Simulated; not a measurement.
# Li2SnZn, PBE0: a self-consistent calculation at fixed positions

Program: an electronic-structure code (development build), plane waves with its own PAW datasets. The cell is a known structure type with other elements put in, then strained and with its atoms displaced. It was generated, and needn't be a real material.

## Input

Lengths are in Å, energies in eV and positions fractional. Keys for the starting density, mixing and convergence are left out.

```yaml
crystal:
  lattice:
    - [-0.03275, 3.209738, 3.16094]
    - [3.224721, -0.027512, 3.155703]
    - [3.219949, 3.199728, -0.022739]
  atoms:
    - { symbol: Li, position: [0.502, 0.468497, 0.53522] }
    - { symbol: Sn, position: [0.060155, 0.984632, 0.985721] }
    - { symbol: Zn, position: [0.787917, 0.695346, 0.812863] }
    - { symbol: Li, position: [0.277887, 0.302474, 0.24773] }
kpoints:
  mp_grid: { grid: [3, 3, 3], shift: [0, 0, 0] }
magnetization:
  spin_polarized: false
scf:
  occupations: { method: fermi_dirac }
hamiltonian:
  pseudopotentials: { kind: paw }
  xc: pbe0
basis:
  ecutwfc: 420
```

## Result

The hybrid ran on the mesh above. Its free energy and density were then corrected to a 5×5×5 mesh, by adding the change that a PBE run showed between the two meshes.

- Free energy: -9757.3033 eV per cell, -2439.3258 eV per atom (its zero depends on the PAW datasets)
- Valence electrons: 32
- k-points at the start of the run: 14
- Spin: not polarised

Electrons near each atom are the smooth valence density's integral over a sphere (radii in Å: Li 1.40, Sn 1.40, Zn 1.40). The spheres may overlap, only waves up to 11 Å⁻¹ are summed, and the values aren't ionic charges.

| Atom | Electrons |
|---|---|
| Li 1 | 2.69 |
| Sn 2 | 12.45 |
| Zn 3 | 11.25 |
| Li 4 | 2.83 |

Long-wave Fourier components of the smooth valence density, as its integral over the cell times exp(-iG·r), in electrons:

| h k l | d, Å | Re | Im |
|---|---|---|---|
| 1 0 0 | 3.723 | 8.82 | 3.51 |
| 0 1 0 | 3.715 | 3.79 | 7.43 |
| 0 0 1 | 3.708 | 11.2 | 7.88 |
| 1 1 1 | 3.673 | 5.68 | -8.89 |
| 0 1 1 | 3.239 | -0.12 | 2.67 |
| 1 0 1 | 3.218 | 1.24 | 2.60 |
| 1 1 0 | 3.170 | -0.23 | -2.01 |
| 1 -1 0 | 2.296 | 14.5 | -6.77 |
| 1 0 -1 | 2.275 | 15.5 | -1.59 |
| 1 1 2 | 2.270 | 14.4 | -6.23 |
| 0 1 -1 | 2.264 | 14.1 | 4.90 |
| 1 2 1 | 2.255 | 15.6 | -1.08 |
| 2 1 1 | 2.252 | 13.9 | -7.81 |
| 1 -1 -1 | 1.958 | 1.38 | -7.41 |

This state isn't known to be the ground state.
